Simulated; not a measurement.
# Au4C8Zn2, PBE: a self-consistent calculation at fixed positions

Program: an electronic-structure code (development build), plane waves with its own PAW datasets. The cell is a known structure type with other elements put in, then strained and with its atoms displaced. It was generated, and needn't be a real material.

## Input

Lengths are in Å, energies in eV and positions fractional. Keys for the starting density, mixing and convergence are left out.

```yaml
crystal:
  lattice:
    - [0.018493, 4.419142, 4.437404]
    - [4.443582, 0.013742, 4.442155]
    - [4.440221, 4.420531, 0.017104]
  atoms:
    - { symbol: Au, position: [0.628394, 0.626575, 0.626459] }
    - { symbol: Au, position: [0.124784, 0.61858, 0.631046] }
    - { symbol: Au, position: [0.625764, 0.626417, 0.123278] }
    - { symbol: Au, position: [0.625645, 0.118931, 0.626733] }
    - { symbol: C, position: [0.374149, 0.378017, 0.377814] }
    - { symbol: C, position: [0.390491, 0.871593, 0.869734] }
    - { symbol: C, position: [0.385376, 0.379428, 0.858096] }
    - { symbol: C, position: [0.869055, 0.387333, 0.872304] }
    - { symbol: C, position: [0.857281, 0.38187, 0.374046] }
    - { symbol: C, position: [0.862943, 0.871653, 0.87787] }
    - { symbol: C, position: [0.380048, 0.857638, 0.382663] }
    - { symbol: C, position: [0.871813, 0.873064, 0.389173] }
    - { symbol: Zn, position: [5.8e-05, 0.995734, 0.004252] }
    - { symbol: Zn, position: [0.248967, 0.252116, 0.253594] }
kpoints:
  mp_grid: { grid: [4, 4, 4], shift: [0.0, 0.0, 0.0] }
magnetization:
  spin_polarized: false
scf:
  occupations: { method: fermi_dirac }
  lower_state_search: "off"
hamiltonian:
  pseudopotentials: { kind: paw }
  xc: pbe
basis:
  ecutwfc: 420
```

## Result

- Free energy: -61214.5153 eV per cell, -4372.4654 eV per atom (its zero depends on the PAW datasets)
- Energy extrapolated to zero smearing: -61214.3925 eV per cell
- Valence electrons: 132
- k-points at the start of the run: 36
- Spin: not polarised

Electrons near each atom are the smooth valence density's integral over a sphere (radii in Å: Au 1.40, C 1.06, Zn 1.40). The spheres may overlap, only waves up to 11 Å⁻¹ are summed, and the values aren't ionic charges.

| Atom | Electrons |
|---|---|
| Au 1 | 18.30 |
| Au 2 | 18.27 |
| Au 3 | 18.33 |
| Au 4 | 18.31 |
| C 5 | 3.59 |
| C 6 | 3.63 |
| C 7 | 3.59 |
| C 8 | 3.62 |
| C 9 | 3.59 |
| C 10 | 3.60 |
| C 11 | 3.58 |
| C 12 | 3.62 |
| Zn 13 | 12.01 |
| Zn 14 | 12.00 |

Long-wave Fourier components of the smooth valence density, as its integral over the cell times exp(-iG·r), in electrons:

| h k l | d, Å | Re | Im |
|---|---|---|---|
| 1 1 1 | 5.129 | -11.6 | -13.4 |
| 0 1 0 | 5.108 | -12.6 | 13.1 |
| 0 0 1 | 5.103 | -12.0 | 13.0 |
| 1 0 0 | 5.101 | -12.4 | 13.2 |
| 0 1 1 | 4.433 | -0.61 | 0.37 |
| 1 1 0 | 4.431 | -1.76 | 0.31 |
| 1 0 1 | 4.413 | -0.20 | -0.10 |
| 1 2 1 | 3.142 | 17.3 | -0.22 |
| 1 1 2 | 3.133 | 17.2 | -0.31 |
| 2 1 1 | 3.131 | 17.3 | 0.01 |
| 1 0 -1 | 3.126 | 17.2 | 0.70 |
| 0 1 -1 | 3.123 | 17.2 | 0.99 |
| 1 -1 0 | 3.122 | 17.2 | 0.92 |
| 1 2 2 | 2.679 | 21.6 | -22.3 |

This state isn't known to be the ground state.
